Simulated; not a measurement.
# Ga2Ge2Li2CdI2, a composed functional: a self-consistent calculation at fixed positions

Program: an electronic-structure code (development build), plane waves with its own PAW datasets. The cell is a stack of two films. It was generated, and needn't be a real material.

## Input

Lengths are in Å, energies in eV and positions fractional. Keys for the starting density, mixing and convergence are left out.

```yaml
crystal:
  lattice:
    - [4.305306, -0.078271, 0.056228]
    - [-0.12683, 7.046957, 0.125144]
    - [0.107233, 0.147287, 7.958661]
  atoms:
    - { symbol: Ga, position: [0.454383, 0.138891, 0.085506] }
    - { symbol: Ga, position: [0.509899, 0.659834, 0.352972] }
    - { symbol: Ge, position: [0.587625, 0.771774, 0.092193] }
    - { symbol: Ge, position: [0.510235, 0.308464, 0.399746] }
    - { symbol: Li, position: [0.000802, 0.99444, 0.182689] }
    - { symbol: Li, position: [0.085057, 0.479681, 0.225993] }
    - { symbol: Cd, position: [0.782915, 0.014917, 0.707626] }
    - { symbol: I, position: [0.325601, 0.285918, 0.876697] }
    - { symbol: I, position: [0.292172, 0.795224, 0.58619] }
kpoints:
  mp_grid: { grid: [4, 3, 3], shift: [0.5, 0.5, 0.5] }
magnetization:
  spin_polarized: false
scf:
  occupations: { method: methfessel_paxton, width: 0.2689 }
  lower_state_search: "off"
hamiltonian:
  pseudopotentials: { kind: paw }
  xc: { exchange: slater, correlation: pbe }
basis:
  ecutwfc: 420
```

## Result

- Free energy: -38751.7141 eV per cell, -4305.7460 eV per atom (its zero depends on the PAW datasets)
- Energy extrapolated to zero smearing: -38751.7122 eV per cell
- Valence electrons: 114
- k-points at the start of the run: 18
- Spin: not polarised

Electrons near each atom are the smooth valence density's integral over a sphere (radii in Å: Ga 1.40, Ge 1.40, Li 1.40, Cd 1.40, I 1.40). The spheres may overlap, only waves up to 11 Å⁻¹ are summed, and the values aren't ionic charges.

| Atom | Electrons |
|---|---|
| Ga 1 | 12.69 |
| Ga 2 | 12.50 |
| Ge 3 | 12.90 |
| Ge 4 | 12.63 |
| Li 5 | 2.78 |
| Li 6 | 2.67 |
| Cd 7 | 18.64 |
| I 8 | 15.40 |
| I 9 | 15.17 |

Long-wave Fourier components of the smooth valence density, as its integral over the cell times exp(-iG·r), in electrons:

| h k l | d, Å | Re | Im |
|---|---|---|---|
| 0 0 1 | 7.953 | -2.12 | 0.88 |
| 0 1 0 | 7.040 | 17.5 | -0.46 |
| 0 1 1 | 5.371 | 12.4 | 4.70 |
| 0 1 -1 | 5.177 | -1.67 | -33.8 |
| 1 0 0 | 4.302 | -43.8 | -4.71 |
| 0 0 2 | 3.976 | -1.01 | -7.50 |
| 1 0 1 | 3.828 | -1.82 | 18.1 |
| 1 0 -1 | 3.741 | -2.61 | -18.9 |
| 1 -1 0 | 3.733 | 11.2 | 11.6 |
| 1 1 0 | 3.612 | -0.18 | 14.8 |
| 0 2 0 | 3.520 | -25.2 | 0.22 |
| 0 1 2 | 3.518 | 17.5 | -27.7 |
| 0 1 -2 | 3.409 | -30.3 | 30.3 |
| 1 -1 1 | 3.385 | 2.03 | -5.45 |

This state isn't known to be the ground state.
